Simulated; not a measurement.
# BeCu, HSE06: a self-consistent calculation at fixed positions

Program: an electronic-structure code (development build), plane waves with its own PAW datasets. The cell is strained, with displaced atoms. It was generated, and needn't be a real material.

## Input

Lengths are in Å, energies in eV and positions fractional. Keys for the starting density, mixing and convergence are left out.

```yaml
crystal:
  lattice:
    - [2.683863, -0.081528, -0.039557]
    - [-0.081528, 2.523759, -0.070595]
    - [-0.039557, -0.070595, 2.617987]
  atoms:
    - { symbol: Be, position: [0.049514, 0.056579, 0.115181] }
    - { symbol: Cu, position: [0.55829, 0.496872, 0.498435], spin: 1.0 }
kpoints:
  mp_grid: { grid: [4, 4, 4], shift: [0, 0, 0] }
magnetization:
  spin_polarized: true
scf:
  occupations: { method: cold, width: 0.0207 }
hamiltonian:
  pseudopotentials: { kind: paw }
  xc: hse06
basis:
  ecutwfc: 420
```

## Result

The hybrid ran on the mesh above. Its free energy and density were then corrected to a 7×7×7 mesh, by adding the change that a PBE run showed between the two meshes.

- Free energy: -6716.6220 eV per cell, -3358.3110 eV per atom (its zero depends on the PAW datasets)
- Valence electrons: 21
- k-points at the start of the run: 36
- Spin: collinear, with every site's spin moment under 0.01 μB

Electrons near each atom are the smooth valence density's integral over a sphere (radii in Å: Be 1.31, Cu 1.40). The spheres may overlap, only waves up to 11 Å⁻¹ are summed, and the values aren't ionic charges.

| Atom | Electrons |
|---|---|
| Be 1 | 2.78 |
| Cu 2 | 19.35 |

Long-wave Fourier components of the smooth valence density, as the integral over the cell of the density times exp(-iG·r), in electrons:

| h k l | d, Å | Re | Im |
|---|---|---|---|
| 1 0 0 | 2.679 | -12.5 | 4.81 |
| 0 0 1 | 2.614 | -13.3 | -0.47 |
| 0 1 0 | 2.517 | -13.0 | -0.42 |
| 1 0 -1 | 1.902 | 10.1 | -3.99 |
| 1 -1 0 | 1.896 | 10.1 | -4.08 |
| 0 1 -1 | 1.866 | 10.7 | 0.11 |
| 1 0 1 | 1.841 | 9.90 | -3.68 |
| 1 1 0 | 1.779 | 9.60 | -3.46 |
| 0 1 1 | 1.764 | 10.1 | 0.34 |
| 1 -1 1 | 1.549 | -8.35 | 3.31 |
| 1 -1 -1 | 1.521 | -8.11 | 3.33 |
| 1 1 -1 | 1.514 | -8.22 | 3.02 |
| 1 1 1 | 1.430 | -7.67 | 2.76 |
| 2 0 0 | 1.339 | 5.47 | -4.93 |

This state isn't known to be the ground state.
